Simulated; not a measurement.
# Ru4Se8, PBE: a self-consistent calculation at fixed positions

Program: an electronic-structure code (development build), plane waves with its own PAW datasets. The cell is disordered. It was generated, and needn't be a real material.

## Input

Lengths are in Å, energies in eV and positions fractional. Keys for the starting density, mixing and convergence are left out.

```yaml
crystal:
  lattice:
    - [6.052661, 1.090213, -1.081356]
    - [-0.262336, 6.574912, 0.406367]
    - [-0.379208, -0.429834, 5.509643]
  atoms:
    - { symbol: Ru, position: [0.525642, 0.342229, 0.203722] }
    - { symbol: Ru, position: [0.631558, 0.103635, 0.808962] }
    - { symbol: Ru, position: [0.954829, 0.436913, 0.187579] }
    - { symbol: Ru, position: [0.852595, 0.794959, 0.559355] }
    - { symbol: Se, position: [0.1915, 0.599586, 0.913939] }
    - { symbol: Se, position: [0.94624, 0.841774, 0.117303] }
    - { symbol: Se, position: [0.130228, 0.114504, 0.962048] }
    - { symbol: Se, position: [0.423833, 0.982714, 0.352177] }
    - { symbol: Se, position: [0.075988, 0.108156, 0.495584] }
    - { symbol: Se, position: [0.324705, 0.411109, 0.573541] }
    - { symbol: Se, position: [0.546323, 0.763879, 0.019224] }
    - { symbol: Se, position: [0.824676, 0.398805, 0.642969] }
kpoints:
  mp_grid: { grid: [3, 3, 4], shift: [0.0, 0.0, 0.5] }
magnetization:
  spin_polarized: false
scf:
  occupations: { method: fermi_dirac }
  lower_state_search: "off"
hamiltonian:
  pseudopotentials: { kind: paw }
  xc: pbe
basis:
  ecutwfc: 420
```

## Result

- Free energy: -67258.1046 eV per cell, -5604.8420 eV per atom (its zero depends on the PAW datasets)
- Energy extrapolated to zero smearing: -67257.8934 eV per cell
- Valence electrons: 192
- k-points at the start of the run: 18
- Spin: not polarised

Electrons near each atom are the smooth valence density's integral over a sphere (radii in Å: Ru 1.40, Se 1.40). The spheres may overlap, only waves up to 11 Å⁻¹ are summed, and the values aren't ionic charges.

| Atom | Electrons |
|---|---|
| Ru 1 | 14.87 |
| Ru 2 | 14.93 |
| Ru 3 | 14.95 |
| Ru 4 | 14.91 |
| Se 5 | 15.17 |
| Se 6 | 15.20 |
| Se 7 | 15.10 |
| Se 8 | 15.12 |
| Se 9 | 15.16 |
| Se 10 | 15.07 |
| Se 11 | 15.03 |
| Se 12 | 15.04 |

Long-wave Fourier components of the smooth valence density, as its integral over the cell times exp(-iG·r), in electrons:

| h k l | d, Å | Re | Im |
|---|---|---|---|
| 0 1 0 | 6.540 | 4.40 | -10.7 |
| 1 0 0 | 5.995 | 13.2 | -0.44 |
| 0 0 1 | 5.359 | 7.47 | -2.89 |
| 1 1 0 | 4.724 | -12.8 | 5.14 |
| 1 0 -1 | 4.616 | 1.43 | -8.47 |
| 0 1 1 | 4.184 | 4.72 | 14.3 |
| 1 -1 0 | 4.166 | 7.10 | -2.63 |
| 0 1 -1 | 4.107 | -5.72 | 22.7 |
| 1 1 -1 | 3.923 | 17.7 | -3.98 |
| 1 -1 -1 | 3.636 | 5.71 | 15.3 |
| 1 0 1 | 3.572 | -5.69 | 0.42 |
| 0 2 0 | 3.270 | 8.19 | 15.2 |
| 1 1 1 | 3.257 | -3.90 | 9.06 |
| 1 2 0 | 3.035 | -22.4 | -26.9 |

This state isn't known to be the ground state.
